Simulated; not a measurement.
# Mg7Ca3, a composed functional: a self-consistent calculation at fixed positions

Program: an electronic-structure code (development build), plane waves with its own PAW datasets. The system is an isolated atom, molecule or cluster in a periodic box.

## Input

Lengths are in Å, energies in eV and positions fractional. Keys for the starting density, mixing and convergence are left out.

```yaml
crystal:
  lattice:
    - [14.024601, 0.0, 0.0]
    - [0.0, 13.348577, 0.0]
    - [0.0, 0.0, 12.562509]
  atoms:
    - { symbol: Mg, position: [0.498438508, 0.533581228, 0.533315105] }
    - { symbol: Mg, position: [0.367707696, 0.695436498, 0.624212057] }
    - { symbol: Mg, position: [0.28988272, 0.532871718, 0.50071465] }
    - { symbol: Mg, position: [0.587909702, 0.379546935, 0.676379178] }
    - { symbol: Mg, position: [0.71011728, 0.540197796, 0.577314594] }
    - { symbol: Mg, position: [0.408262607, 0.692545878, 0.397394049] }
    - { symbol: Mg, position: [0.424892585, 0.472847162, 0.323620822] }
    - { symbol: Ca, position: [0.626932566, 0.359799647, 0.402011484] }
    - { symbol: Ca, position: [0.39348767, 0.304563502, 0.530633775] }
    - { symbol: Ca, position: [0.631911184, 0.614132312, 0.32763129] }
kpoints:
  mp_grid: { grid: [1, 1, 1], shift: [0, 0, 0] }
magnetization:
  spin_polarized: false
scf:
  occupations: { method: fermi_dirac, width: 0.0263 }
hamiltonian:
  pseudopotentials: { kind: paw }
  xc:
    exchange: pbe
    correlation: pbe
    exx: { coeff: 0.159, omega: 0.228 }
basis:
  ecutwfc: 420
```

## Result

- Free energy: -18910.4825 eV per cell, -1891.0483 eV per atom (its zero depends on the PAW datasets)
- Valence electrons: 100
- k-points at the start of the run: 1
- Spin: not polarised

Electrons near each atom are the smooth valence density's integral over a sphere (radii in Å: Mg 1.40, Ca 1.40). The spheres may overlap, only waves up to 11 Å⁻¹ are summed, and the values aren't ionic charges.

| Atom | Electrons |
|---|---|
| Mg 1 | 8.90 |
| Mg 2 | 8.77 |
| Mg 3 | 8.83 |
| Mg 4 | 8.76 |
| Mg 5 | 8.76 |
| Mg 6 | 8.82 |
| Mg 7 | 8.83 |
| Ca 8 | 8.32 |
| Ca 9 | 8.28 |
| Ca 10 | 8.29 |

Long-wave Fourier components of the smooth valence density, as its integral over the cell times exp(-iG·r), in electrons:

| h k l | d, Å | Re | Im |
|---|---|---|---|
| 1 0 0 | 14.025 | -67.3 | -4.08 |
| 0 1 0 | 13.349 | -68.6 | 6.42 |
| 0 0 1 | 12.562 | -72.6 | -4.38 |
| 1 1 0 | 9.669 | 53.5 | -4.25 |
| 1 -1 0 | 9.669 | 35.6 | -0.33 |
| 1 0 1 | 9.357 | 47.2 | 12.3 |
| 1 0 -1 | 9.357 | 47.4 | 1.67 |
| 0 1 1 | 9.148 | 54.3 | -0.01 |
| 0 1 -1 | 9.148 | 45.0 | -9.11 |
| 1 1 1 | 7.662 | -38.7 | -0.19 |
| 1 1 -1 | 7.662 | -35.3 | 1.57 |
| 1 -1 1 | 7.662 | -16.0 | -11.8 |
| 1 -1 -1 | 7.662 | -32.6 | 7.25 |
| 2 0 0 | 7.012 | 7.09 | 8.07 |

This state isn't known to be the ground state.
